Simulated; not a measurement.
# Ba2FeMoO6, PBE: a self-consistent calculation at fixed positions

Program: an electronic-structure code (development build), plane waves with its own PAW datasets. The cell is disordered. It was generated, and needn't be a real material.

## Input

Lengths are in Å, energies in eV and positions fractional. Keys for the starting density, mixing and convergence are left out.

```yaml
crystal:
  lattice:
    - [4.630156, -0.421724, 0.315753]
    - [-0.125585, 5.970097, -0.585709]
    - [0.26509, -0.852675, 5.182948]
  atoms:
    - { symbol: Ba, position: [0.89262, 0.442853, 0.374559] }
    - { symbol: Ba, position: [0.401187, 0.864004, 0.184583] }
    - { symbol: Fe, position: [0.963315, 0.982382, 0.889725] }
    - { symbol: Mo, position: [0.562639, 0.215044, 0.808591] }
    - { symbol: O, position: [0.647653, 0.814601, 0.646587] }
    - { symbol: O, position: [0.194305, 0.43011, 0.926497] }
    - { symbol: O, position: [0.357481, 0.297234, 0.467699] }
    - { symbol: O, position: [0.076882, 0.640647, 0.825429] }
    - { symbol: O, position: [0.87146, 0.874464, 0.39456] }
    - { symbol: O, position: [0.397658, 0.611956, 0.513029] }
kpoints:
  mp_grid: { grid: [4, 3, 4], shift: [0.5, 0.5, 0.5] }
magnetization:
  spin_polarized: false
scf:
  occupations: { method: fermi_dirac }
  lower_state_search: "off"
hamiltonian:
  pseudopotentials: { kind: paw }
  xc: pbe
basis:
  ecutwfc: 420
```

## Result

- Free energy: -24725.3047 eV per cell, -2472.5305 eV per atom (its zero depends on the PAW datasets)
- Energy extrapolated to zero smearing: -24725.1332 eV per cell
- Valence electrons: 86
- k-points at the start of the run: 24
- Spin: not polarised

Electrons near each atom are the smooth valence density's integral over a sphere (radii in Å: Ba 1.40, Fe 1.40, Mo 1.40, O 0.95). The spheres may overlap, only waves up to 11 Å⁻¹ are summed, and the values aren't ionic charges.

| Atom | Electrons |
|---|---|
| Ba 1 | 7.57 |
| Ba 2 | 7.55 |
| Fe 3 | 15.49 |
| Mo 4 | 12.35 |
| O 5 | 5.54 |
| O 6 | 5.51 |
| O 7 | 5.50 |
| O 8 | 5.51 |
| O 9 | 5.53 |
| O 10 | 5.50 |

Long-wave Fourier components of the smooth valence density, as its integral over the cell times exp(-iG·r), in electrons:

| h k l | d, Å | Re | Im |
|---|---|---|---|
| 0 1 0 | 5.774 | 6.57 | 2.26 |
| 0 0 1 | 5.052 | 1.82 | 15.9 |
| 1 0 0 | 4.602 | 2.92 | 0.61 |
| 0 1 -1 | 4.375 | 6.53 | -8.91 |
| 1 -1 0 | 3.762 | 6.75 | 3.73 |
| 1 0 1 | 3.596 | 8.83 | -1.76 |
| 1 1 0 | 3.455 | 3.36 | 19.9 |
| 1 -1 1 | 3.454 | -2.04 | 2.39 |
| 0 1 1 | 3.408 | 14.2 | 1.10 |
| 1 0 -1 | 3.236 | 14.1 | -4.27 |
| 1 1 -1 | 2.948 | 22.4 | -0.02 |
| 0 2 0 | 2.887 | 2.24 | 9.01 |
| 0 2 -1 | 2.825 | 1.79 | -0.32 |
| 1 1 1 | 2.765 | -7.18 | 9.24 |

This state isn't known to be the ground state.
